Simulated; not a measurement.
# Cl2Ag5Pt4P, PBE: a self-consistent calculation at fixed positions

Program: an electronic-structure code (development build), plane waves with its own PAW datasets. The cell is a known structure type with other elements put in, then strained and with its atoms displaced. It was generated, and needn't be a real material.

## Input

Lengths are in Å, energies in eV and positions fractional. Keys for the starting density, mixing and convergence are left out.

```yaml
crystal:
  lattice:
    - [-7.253632, -0.096571, -0.262347]
    - [0.221591, 0.044068, 6.091369]
    - [0.183417, 5.324736, 3.084918]
  atoms:
    - { symbol: Cl, position: [0.483795, 0.282091, 0.648846] }
    - { symbol: Cl, position: [0.515584, 0.960794, 0.330158] }
    - { symbol: Ag, position: [0.759837, 0.694902, 0.389447] }
    - { symbol: Ag, position: [0.208217, 0.079677, 0.611662] }
    - { symbol: Ag, position: [0.285904, 0.687879, 0.379971] }
    - { symbol: Ag, position: [0.781411, 0.055077, 0.580932] }
    - { symbol: Pt, position: [0.999447, 0.143426, 0.289428] }
    - { symbol: Pt, position: [0.010859, 0.463037, 0.664005] }
    - { symbol: Ag, position: [0.51131, 0.401632, 0.979195] }
    - { symbol: Pt, position: [0.771477, 0.650228, 0.005417] }
    - { symbol: Pt, position: [0.224921, 0.629919, 0.031113] }
    - { symbol: P, position: [0.008849, 0.496345, 0.942884] }
kpoints:
  mp_grid: { grid: [3, 4, 4], shift: [0.0, 0.0, 0.0] }
magnetization:
  spin_polarized: false
scf:
  occupations: { method: fermi_dirac }
  lower_state_search: "off"
hamiltonian:
  pseudopotentials: { kind: paw }
  xc: pbe
basis:
  ecutwfc: 420
```

## Result

- Free energy: -90950.2427 eV per cell, -7579.1869 eV per atom (its zero depends on the PAW datasets)
- Energy extrapolated to zero smearing: -90950.1980 eV per cell
- Valence electrons: 186
- k-points at the start of the run: 26
- Spin: not polarised

Electrons near each atom are the smooth valence density's integral over a sphere (radii in Å: Cl 1.28, Ag 1.40, Pt 1.40, P 1.39). The spheres may overlap, only waves up to 11 Å⁻¹ are summed, and the values aren't ionic charges.

| Atom | Electrons |
|---|---|
| Cl 1 | 6.32 |
| Cl 2 | 6.48 |
| Ag 3 | 18.30 |
| Ag 4 | 18.35 |
| Ag 5 | 18.44 |
| Ag 6 | 18.32 |
| Pt 7 | 17.43 |
| Pt 8 | 17.59 |
| Ag 9 | 18.25 |
| Pt 10 | 17.26 |
| Pt 11 | 17.54 |
| P 12 | 8.40 |

Long-wave Fourier components of the smooth valence density, as its integral over the cell times exp(-iG·r), in electrons:

| h k l | d, Å | Re | Im |
|---|---|---|---|
| 1 0 0 | 7.237 | 17.1 | 0.68 |
| 0 1 1 | 5.304 | -19.1 | 5.41 |
| 0 0 1 | 5.301 | -19.3 | -5.27 |
| 0 1 0 | 5.244 | -19.1 | 11.3 |
| 1 -1 -1 | 4.442 | -10.9 | -14.1 |
| 1 -1 0 | 4.349 | 9.47 | 7.48 |
| 1 0 -1 | 4.331 | -18.6 | -3.97 |
| 1 0 1 | 4.224 | -16.1 | 2.10 |
| 1 1 0 | 4.150 | 1.77 | 0.06 |
| 1 1 1 | 4.131 | -0.65 | -0.49 |
| 2 0 0 | 3.619 | -26.2 | 1.81 |
| 2 -1 -1 | 3.101 | -11.9 | 57.0 |
| 0 1 2 | 3.073 | -50.5 | 3.50 |
| 2 -1 0 | 3.049 | -3.53 | 50.0 |

This state isn't known to be the ground state.
